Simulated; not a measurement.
# PrO2, r2SCAN +U with spin-orbit coupling: a self-consistent calculation at fixed positions

Program: an electronic-structure code (development build), plane waves with its own PAW datasets. The cell is a known structure type with other elements put in, at an estimated volume. It was generated, and needn't be a real material.

## Input

Lengths are in Å, energies in eV and positions fractional. Keys for the starting density, mixing and convergence are left out.

```yaml
crystal:
  lattice:
    - [0.0, 2.7369503, 2.7369503]
    - [2.7369503, 0.0, 2.7369503]
    - [2.7369503, 2.7369503, 0.0]
  atoms:
    - { symbol: Pr, position: [0.0, 0.0, 0.0] }
    - { symbol: O, position: [0.25, 0.25, 0.25] }
    - { symbol: O, position: [0.75, 0.75, 0.75] }
kpoints:
  mp_grid: { grid: [6, 6, 6], shift: [0.0, 0.0, 0.0] }
magnetization:
  noncollinear: true
  spin_orbit: true
scf:
  occupations: { method: fermi_dirac, width: 0.0241 }
hamiltonian:
  pseudopotentials: { kind: paw_fr }
  xc: r2scan
  hubbard:
    projectors: all-electron-ortho-atomic
    sites: [{ species: Pr, l: f, u: 6.68, j: 0.5 }]
basis:
  ecutwfc: 500
```

## Result

- Free energy: -8071.4884 eV per cell, -2690.4961 eV per atom (its zero depends on the PAW datasets)
- Energy extrapolated to zero smearing: -8071.4858 eV per cell
- Valence electrons: 25
- k-points at the start of the run: 112 (the crystal's symmetry wasn't imposed)
- Spin: spinor wavefunctions, with every site's spin moment under 0.01 μB

Electrons near each atom are the smooth valence density's integral over a sphere (radii in Å: Pr 1.40, O 0.95). The spheres may overlap, only waves up to 11 Å⁻¹ are summed, and the values aren't ionic charges.

| Atom | Electrons |
|---|---|
| Pr 1 | 10.37 |
| O 2 | 5.70 |
| O 3 | 5.70 |

Eigenvalues of the Hubbard occupation matrices (spin and orbital together):

- Pr 1 4f: 0.01 0.01 0.02 0.02 0.02 0.02 0.02 0.02 0.03 0.03 0.08 0.08 0.78 0.78

Long-wave Fourier components of the smooth valence density, as its integral over the cell times exp(-iG·r), in electrons:

| h k l | d, Å | Re | Im |
|---|---|---|---|
| 0 1 0 | 3.160 | 5.93 | 0.00 |
| 1 0 0 | 3.160 | 5.92 | 0.00 |
| 0 0 1 | 3.160 | 5.92 | 0.00 |
| 1 1 1 | 3.160 | 5.93 | 0.00 |
| 0 1 1 | 2.737 | -3.77 | 0.00 |
| 1 0 1 | 2.737 | -3.80 | 0.00 |
| 1 1 0 | 2.737 | -3.77 | 0.00 |
| 0 1 -1 | 1.935 | 7.85 | 0.00 |
| 1 0 -1 | 1.935 | 7.82 | 0.00 |
| 1 1 2 | 1.935 | 7.85 | 0.00 |
| 1 2 1 | 1.935 | 7.88 | 0.00 |
| 1 -1 0 | 1.935 | 7.85 | 0.00 |
| 2 1 1 | 1.935 | 7.85 | 0.00 |
| 0 2 1 | 1.650 | 0.99 | 0.00 |

A later search on this cell and these settings reached a state 595 meV per atom lower, so the state above isn't the ground state. An open f shell has many self-consistent states, and a run often ends in a higher one.
